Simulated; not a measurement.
# U2Te2, r2SCAN: a self-consistent calculation at fixed positions

Program: an electronic-structure code (development build), plane waves with its own PAW datasets. The cell matches entry 9008763 of the Crystallography Open Database, at 1.012 times its volume per atom.

## Input

Lengths are in Å, energies in eV and positions fractional. Keys for the starting density, mixing and convergence are left out.

```yaml
crystal:
  lattice:
    - [0.0, 3.09330455, 3.09330455]
    - [6.1866091, 0.0, 6.1866091]
    - [3.09330455, 3.09330455, 0.0]
  atoms:
    - { symbol: U, position: [0.0, 0.0, 0.0], spin: 2.0 }
    - { symbol: U, position: [0.0, 0.5, 0.0], spin: -2.0 }
    - { symbol: Te, position: [0.5, 0.25, 0.5] }
    - { symbol: Te, position: [0.5, 0.75, 0.5] }
kpoints:
  mp_grid: { grid: [5, 3, 5], shift: [0.5, 0.0, 0.5] }
magnetization:
  spin_polarized: true
scf:
  occupations: { method: fermi_dirac }
hamiltonian:
  pseudopotentials: { kind: paw }
  xc: r2scan
basis:
  ecutwfc: 500
```

## Result

- Free energy: -42191.5616 eV per cell, -10547.8904 eV per atom (its zero depends on the PAW datasets)
- Energy extrapolated to zero smearing: -42191.5137 eV per cell
- Valence electrons: 60
- k-points at the start of the run: 38 (the crystal's symmetry wasn't imposed)
- Spin: collinear
- Total spin moment of the cell: about 0.0 μB

Electrons near each atom are the smooth valence density's integral over a sphere (radii in Å: U 1.40, Te 1.40). The spheres may overlap, only waves up to 11 Å⁻¹ are summed, and the values aren't ionic charges. The spin moments are the program's own, from other spheres that don't overlap.

| Atom | Electrons | Spin moment, μB |
|---|---|---|
| U 1 | 10.96 | 2.67 |
| U 2 | 10.96 | -2.67 |
| Te 3 | 14.38 | 0.00 |
| Te 4 | 14.38 | 0.00 |

Long-wave Fourier components of the smooth valence density, as the integral over the cell of the density times exp(-iG·r), in electrons:

| h k l | d, Å | Re | Im |
|---|---|---|---|
| 0 0 1 | 3.572 | -7.45 | 0.00 |
| 0 2 0 | 3.572 | -7.48 | 0.00 |
| 1 0 0 | 3.572 | -7.45 | 0.00 |
| 1 2 1 | 3.572 | -7.45 | 0.00 |
| 0 2 1 | 3.093 | 30.9 | 0.00 |
| 1 0 1 | 3.093 | 30.9 | 0.00 |
| 1 2 0 | 3.093 | 30.9 | 0.00 |
| 0 2 -1 | 2.187 | 19.1 | 0.00 |
| 1 0 -1 | 2.187 | 19.1 | 0.00 |
| 1 2 2 | 2.187 | 19.1 | 0.00 |
| 1 4 1 | 2.187 | 19.1 | 0.00 |
| 1 -2 0 | 2.187 | 19.1 | 0.00 |
| 2 2 1 | 2.187 | 19.1 | 0.00 |
| 1 2 -1 | 1.865 | -7.35 | 0.00 |

This state isn't known to be the ground state. An open f shell has many self-consistent states, and a run often ends in a higher one.
